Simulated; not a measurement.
# SiH3, PBE: a self-consistent calculation at fixed positions

Program: an electronic-structure code (development build), plane waves with its own PAW datasets. The system is an isolated atom, molecule or cluster in a periodic box.

## Input

Lengths are in Å, energies in eV and positions fractional. Keys for the starting density, mixing and convergence are left out.

```yaml
crystal:
  lattice:
    - [10.270252, 0.0, 0.0]
    - [0.0, 9.330269, 0.0]
    - [0.0, 0.0, 10.493244]
  atoms:
    - { symbol: Si, position: [0.533185535, 0.444339447, 0.540184996], spin: 1.0 }
    - { symbol: H, position: [0.394883779, 0.461995284, 0.559218707], spin: 0.0 }
    - { symbol: H, position: [0.560322078, 0.448650384, 0.404080928], spin: 0.0 }
    - { symbol: H, position: [0.605116221, 0.555660553, 0.595919072], spin: 0.0 }
kpoints:
  mp_grid: { grid: [1, 1, 1], shift: [0.0, 0.0, 0.0] }
magnetization:
  spin_polarized: true
scf:
  occupations: { method: fermi_dirac, width: 0.0856 }
hamiltonian:
  pseudopotentials: { kind: paw }
  xc: pbe
basis:
  ecutwfc: 420
```

## Result

- Free energy: -681.5549 eV per cell, -170.3887 eV per atom (its zero depends on the PAW datasets)
- Energy extrapolated to zero smearing: -681.5549 eV per cell
- Valence electrons: 7
- k-points at the start of the run: 1
- Spin: collinear
- Total spin moment of the cell: about 1.0 μB

Electrons near each atom are the smooth valence density's integral over a sphere (radii in Å: Si 1.40, H 0.66). The spheres may overlap, only waves up to 11 Å⁻¹ are summed, and the values aren't ionic charges. The spin moments are the program's own, from other spheres that don't overlap.

| Atom | Electrons | Spin moment, μB |
|---|---|---|
| Si 1 | 3.82 | 0.05 |
| H 2 | 0.74 | 0.01 |
| H 3 | 0.73 | 0.01 |
| H 4 | 0.76 | 0.01 |

Long-wave Fourier components of the smooth valence density, as its integral over the cell times exp(-iG·r), in electrons:

| h k l | d, Å | Re | Im |
|---|---|---|---|
| 0 0 1 | 10.493 | -5.97 | 1.24 |
| 1 0 0 | 10.270 | -5.92 | 1.10 |
| 0 1 0 | 9.330 | -6.01 | -1.38 |
| 1 0 1 | 7.340 | 4.97 | -1.83 |
| 1 0 -1 | 7.340 | 5.13 | 0.10 |
| 0 1 1 | 6.973 | 5.13 | 0.17 |
| 0 1 -1 | 6.973 | 5.14 | 2.24 |
| 1 1 0 | 6.906 | 5.08 | 0.32 |
| 1 -1 0 | 6.906 | 5.08 | -2.13 |
| 1 1 1 | 5.769 | -4.29 | 0.27 |
| 1 1 -1 | 5.769 | -4.39 | -1.00 |
| 1 -1 1 | 5.769 | -4.29 | 2.75 |
| 1 -1 -1 | 5.769 | -4.40 | 0.81 |
| 0 0 2 | 5.247 | 3.54 | -1.85 |

This state isn't known to be the ground state.
